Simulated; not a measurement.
# Ge2In2, PBE: a self-consistent calculation at fixed positions

Program: an electronic-structure code (development build), plane waves with its own PAW datasets. The cell is a known structure type with other elements put in, at an estimated volume. It was generated, and needn't be a real material.

## Input

Lengths are in Å, energies in eV and positions fractional. Keys for the starting density, mixing and convergence are left out.

```yaml
crystal:
  lattice:
    - [4.474912, 0.0, 0.0]
    - [0.0, 4.474912, 0.0]
    - [0.0, 0.0, 4.347109]
  atoms:
    - { symbol: Ge, position: [0.0, 0.5, 0.3855] }
    - { symbol: Ge, position: [0.5, 0.0, 0.6145] }
    - { symbol: In, position: [0.0, 0.0, 0.0] }
    - { symbol: In, position: [0.5, 0.5, 0.0] }
kpoints:
  mp_grid: { grid: [4, 4, 4], shift: [0.5, 0.5, 0.0] }
magnetization:
  spin_polarized: false
scf:
  occupations: { method: gaussian, width: 0.0209 }
  lower_state_search: "off"
hamiltonian:
  pseudopotentials: { kind: paw }
  xc: pbe
basis:
  ecutwfc: 420
```

## Result

- Free energy: -19784.1877 eV per cell, -4946.0469 eV per atom (its zero depends on the PAW datasets)
- Energy extrapolated to zero smearing: -19784.1858 eV per cell
- Valence electrons: 54
- k-points at the start of the run: 9
- Spin: not polarised

Electrons near each atom are the smooth valence density's integral over a sphere (radii in Å: Ge 1.40, In 1.40). The spheres may overlap, only waves up to 11 Å⁻¹ are summed, and the values aren't ionic charges.

| Atom | Electrons |
|---|---|
| Ge 1 | 12.75 |
| Ge 2 | 12.75 |
| In 3 | 11.45 |
| In 4 | 11.45 |

Long-wave Fourier components of the smooth valence density, as its integral over the cell times exp(-iG·r), in electrons:

| h k l | d, Å | Re | Im |
|---|---|---|---|
| 0 0 1 | 4.347 | 2.18 | 0.00 |
| 1 1 0 | 3.164 | -4.10 | 0.00 |
| 1 -1 0 | 3.164 | -4.10 | 0.00 |
| 0 1 1 | 3.118 | 0.00 | 13.0 |
| 0 1 -1 | 3.118 | 0.00 | -13.0 |
| 1 0 1 | 3.118 | 0.00 | -13.0 |
| 1 0 -1 | 3.118 | 0.00 | 13.0 |
| 1 1 1 | 2.558 | 26.0 | 0.00 |
| 1 1 -1 | 2.558 | 26.0 | 0.00 |
| 1 -1 1 | 2.558 | 26.0 | 0.00 |
| 1 -1 -1 | 2.558 | 26.0 | 0.00 |
| 0 2 0 | 2.237 | 26.8 | 0.00 |
| 2 0 0 | 2.237 | 26.8 | 0.00 |
| 0 0 2 | 2.174 | 12.7 | 0.00 |

This state isn't known to be the ground state.
